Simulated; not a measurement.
# SeO4H8, r2SCAN: a self-consistent calculation at fixed positions

Program: an electronic-structure code (development build), plane waves with its own PAW datasets. The system is an isolated atom, molecule or cluster in a periodic box.

## Input

Lengths are in Å, energies in eV and positions fractional. Keys for the starting density, mixing and convergence are left out.

```yaml
crystal:
  lattice:
    - [13.261478, 0.0, 0.0]
    - [0.0, 13.261478, 0.0]
    - [0.0, 0.0, 13.261478]
  atoms:
    - { symbol: Se, position: [0.5, 0.5, 0.5] }
    - { symbol: O, position: [0.579908311, 0.579908311, 0.579908311] }
    - { symbol: H, position: [0.581357409, 0.581357409, 0.653023779] }
    - { symbol: H, position: [0.629134989, 0.629134989, 0.557468619] }
    - { symbol: O, position: [0.579908311, 0.420091689, 0.420091689] }
    - { symbol: H, position: [0.629134989, 0.370865011, 0.442531381] }
    - { symbol: H, position: [0.581357409, 0.418642591, 0.346976221] }
    - { symbol: O, position: [0.420091689, 0.579908311, 0.420091689] }
    - { symbol: H, position: [0.370865011, 0.629134989, 0.442531381] }
    - { symbol: H, position: [0.418642591, 0.581357409, 0.346976221] }
    - { symbol: O, position: [0.420091689, 0.420091689, 0.579908311] }
    - { symbol: H, position: [0.418642591, 0.418642591, 0.653023779] }
    - { symbol: H, position: [0.370865011, 0.370865011, 0.557468619] }
kpoints:
  mp_grid: { grid: [1, 1, 1], shift: [0.0, 0.0, 0.0] }
magnetization:
  spin_polarized: false
scf:
  occupations: { method: gaussian, width: 0.109 }
  lower_state_search: "off"
hamiltonian:
  pseudopotentials: { kind: paw }
  xc: r2scan
basis:
  ecutwfc: 500
```

## Result

- Free energy: -7863.5150 eV per cell, -604.8858 eV per atom (its zero depends on the PAW datasets)
- Energy extrapolated to zero smearing: -7863.4535 eV per cell
- Valence electrons: 48
- k-points at the start of the run: 1
- Spin: not polarised

Electrons near each atom are the smooth valence density's integral over a sphere (radii in Å: Se 1.40, O 0.95, H 0.66). The spheres may overlap, only waves up to 11 Å⁻¹ are summed, and the values aren't ionic charges.

| Atom | Electrons |
|---|---|
| Se 1 | 16.42 |
| O 2 | 6.10 |
| H 3 | 1.03 |
| H 4 | 1.04 |
| O 5 | 6.10 |
| H 6 | 1.04 |
| H 7 | 1.03 |
| O 8 | 6.10 |
| H 9 | 1.04 |
| H 10 | 1.03 |
| O 11 | 6.10 |
| H 12 | 1.03 |
| H 13 | 1.04 |

Long-wave Fourier components of the smooth valence density, as its integral over the cell times exp(-iG·r), in electrons:

| h k l | d, Å | Re | Im |
|---|---|---|---|
| 0 0 1 | 13.261 | -42.1 | 0.00 |
| 0 1 0 | 13.261 | -42.2 | 0.00 |
| 1 0 0 | 13.261 | -42.2 | 0.00 |
| 0 1 1 | 9.377 | 37.3 | 0.00 |
| 0 1 -1 | 9.377 | 37.3 | 0.00 |
| 1 0 1 | 9.377 | 37.3 | 0.00 |
| 1 0 -1 | 9.377 | 37.3 | 0.00 |
| 1 1 0 | 9.377 | 37.6 | 0.00 |
| 1 -1 0 | 9.377 | 37.6 | 0.00 |
| 1 1 1 | 7.657 | -33.4 | -3.94 |
| 1 1 -1 | 7.657 | -33.4 | 3.94 |
| 1 -1 1 | 7.657 | -33.4 | 3.94 |
| 1 -1 -1 | 7.657 | -33.4 | -3.94 |
| 0 0 2 | 6.631 | 28.1 | 0.00 |

This state isn't known to be the ground state.
